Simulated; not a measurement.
# Co2N4C2, r2SCAN: a self-consistent calculation at fixed positions

Program: an electronic-structure code (development build), plane waves with its own PAW datasets. The cell is disordered. It was generated, and needn't be a real material.

## Input

Lengths are in Å, energies in eV and positions fractional. Keys for the starting density, mixing and convergence are left out.

```yaml
crystal:
  lattice:
    - [3.938111, 0.839939, -0.174977]
    - [-1.304651, 4.921574, -0.294327]
    - [-0.655826, -0.705721, 4.551631]
  atoms:
    - { symbol: Co, position: [0.114185, 0.225184, 0.553077] }
    - { symbol: Co, position: [0.524069, 0.883116, 0.266399] }
    - { symbol: "N", position: [0.01594, 0.625275, 0.295581] }
    - { symbol: "N", position: [0.764726, 0.224212, 0.983476] }
    - { symbol: "N", position: [0.880358, 0.842786, 0.903765] }
    - { symbol: "N", position: [0.663552, 0.478639, 0.693824] }
    - { symbol: C, position: [0.422284, 0.396497, 0.210441] }
    - { symbol: C, position: [0.290805, 0.735235, 0.727965] }
kpoints:
  mp_grid: { grid: [5, 4, 4], shift: [0.0, 0.5, 0.5] }
magnetization:
  spin_polarized: false
scf:
  occupations: { method: fermi_dirac, width: 0.0529 }
  lower_state_search: "off"
hamiltonian:
  pseudopotentials: { kind: paw }
  xc: r2scan
basis:
  ecutwfc: 500
```

## Result

- Free energy: -12277.9249 eV per cell, -1534.7406 eV per atom (its zero depends on the PAW datasets)
- Energy extrapolated to zero smearing: -12277.8784 eV per cell
- Valence electrons: 62
- k-points at the start of the run: 40
- Spin: not polarised

Electrons near each atom are the smooth valence density's integral over a sphere (radii in Å: Co 1.39, N 1.02, C 1.06). The spheres may overlap, only waves up to 11 Å⁻¹ are summed, and the values aren't ionic charges.

| Atom | Electrons |
|---|---|
| Co 1 | 15.91 |
| Co 2 | 15.98 |
| N 3 | 4.30 |
| N 4 | 4.27 |
| N 5 | 4.28 |
| N 6 | 4.33 |
| C 7 | 3.05 |
| C 8 | 3.08 |

Long-wave Fourier components of the smooth valence density, as the integral over the cell of the density times exp(-iG·r), in electrons:

| h k l | d, Å | Re | Im |
|---|---|---|---|
| 0 1 0 | 5.011 | 6.40 | -1.71 |
| 0 0 1 | 4.472 | -10.1 | -7.04 |
| 1 0 0 | 3.925 | -1.39 | -1.67 |
| 0 1 -1 | 3.684 | -10.3 | 16.7 |
| 1 0 -1 | 3.342 | -7.54 | -1.56 |
| 1 -1 0 | 3.225 | 0.55 | 13.5 |
| 0 1 1 | 3.072 | 11.1 | 1.93 |
| 1 1 0 | 2.970 | -11.5 | -12.5 |
| 1 1 -1 | 2.865 | 8.14 | 0.93 |
| 1 -1 -1 | 2.703 | -14.1 | -18.0 |
| 1 0 1 | 2.670 | -4.65 | 23.4 |
| 1 -1 1 | 2.537 | -0.61 | 4.63 |
| 0 2 0 | 2.505 | -11.8 | 8.72 |
| 0 2 -1 | 2.377 | -3.22 | 8.77 |

This state isn't known to be the ground state. Spin polarisation was switched off, and a magnetic state may lie much lower.
